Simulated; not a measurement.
# Ni4In2, r2SCAN: a self-consistent calculation at fixed positions

Program: an electronic-structure code (development build), plane waves with its own PAW datasets. The cell matches entry 1538616 of the Crystallography Open Database, at 0.976 times its volume per atom.

## Input

Lengths are in Å, energies in eV and positions fractional. Keys for the starting density, mixing and convergence are left out.

```yaml
crystal:
  lattice:
    - [4.23120072, 0.0, 0.0]
    - [-2.11560036, 3.66432895, 0.0]
    - [0.0, 0.0, 5.12208425]
  atoms:
    - { symbol: Ni, position: [0.3333, 0.6667, 0.75] }
    - { symbol: Ni, position: [0.6666, 0.3333, 0.25] }
    - { symbol: Ni, position: [0.0, 0.0, 0.0] }
    - { symbol: Ni, position: [0.0, 0.0, 0.5] }
    - { symbol: In, position: [0.3333, 0.6667, 0.25] }
    - { symbol: In, position: [0.6666, 0.3333, 0.75] }
kpoints:
  mp_grid: { grid: [5, 5, 4], shift: [0.0, 0.0, 0.5] }
magnetization:
  spin_polarized: false
scf:
  occupations: { method: fermi_dirac }
  lower_state_search: "off"
hamiltonian:
  pseudopotentials: { kind: paw }
  xc: r2scan
basis:
  ecutwfc: 500
```

## Result

- Free energy: -34604.9046 eV per cell, -5767.4841 eV per atom (its zero depends on the PAW datasets)
- Energy extrapolated to zero smearing: -34604.8412 eV per cell
- Valence electrons: 98
- k-points at the start of the run: 18
- Spin: not polarised

Electrons near each atom are the smooth valence density's integral over a sphere (radii in Å: Ni 1.38, In 1.40). The spheres may overlap, only waves up to 11 Å⁻¹ are summed, and the values aren't ionic charges.

| Atom | Electrons |
|---|---|
| Ni 1 | 17.90 |
| Ni 2 | 17.90 |
| Ni 3 | 17.67 |
| Ni 4 | 17.67 |
| In 5 | 11.86 |
| In 6 | 11.86 |

Long-wave Fourier components of the smooth valence density, as its integral over the cell times exp(-iG·r), in electrons:

| h k l | d, Å | Re | Im |
|---|---|---|---|
| 0 1 0 | 3.664 | 6.02 | 0.00 |
| 1 0 0 | 3.664 | 6.01 | -0.01 |
| 1 -1 0 | 3.664 | 6.01 | -0.01 |
| 0 1 1 | 2.980 | -10.6 | 0.00 |
| 0 1 -1 | 2.980 | 10.6 | 0.00 |
| 1 0 1 | 2.980 | 10.6 | 0.00 |
| 1 0 -1 | 2.980 | -10.6 | 0.00 |
| 1 -1 1 | 2.980 | -10.6 | 0.00 |
| 1 -1 -1 | 2.980 | 10.6 | 0.00 |
| 0 0 2 | 2.561 | -13.1 | 0.00 |
| 1 1 0 | 2.116 | 54.2 | 0.01 |
| 1 -2 0 | 2.116 | 54.2 | 0.01 |
| 2 -1 0 | 2.116 | 54.2 | 0.02 |
| 0 1 2 | 2.099 | 37.8 | 0.00 |

This state isn't known to be the ground state.
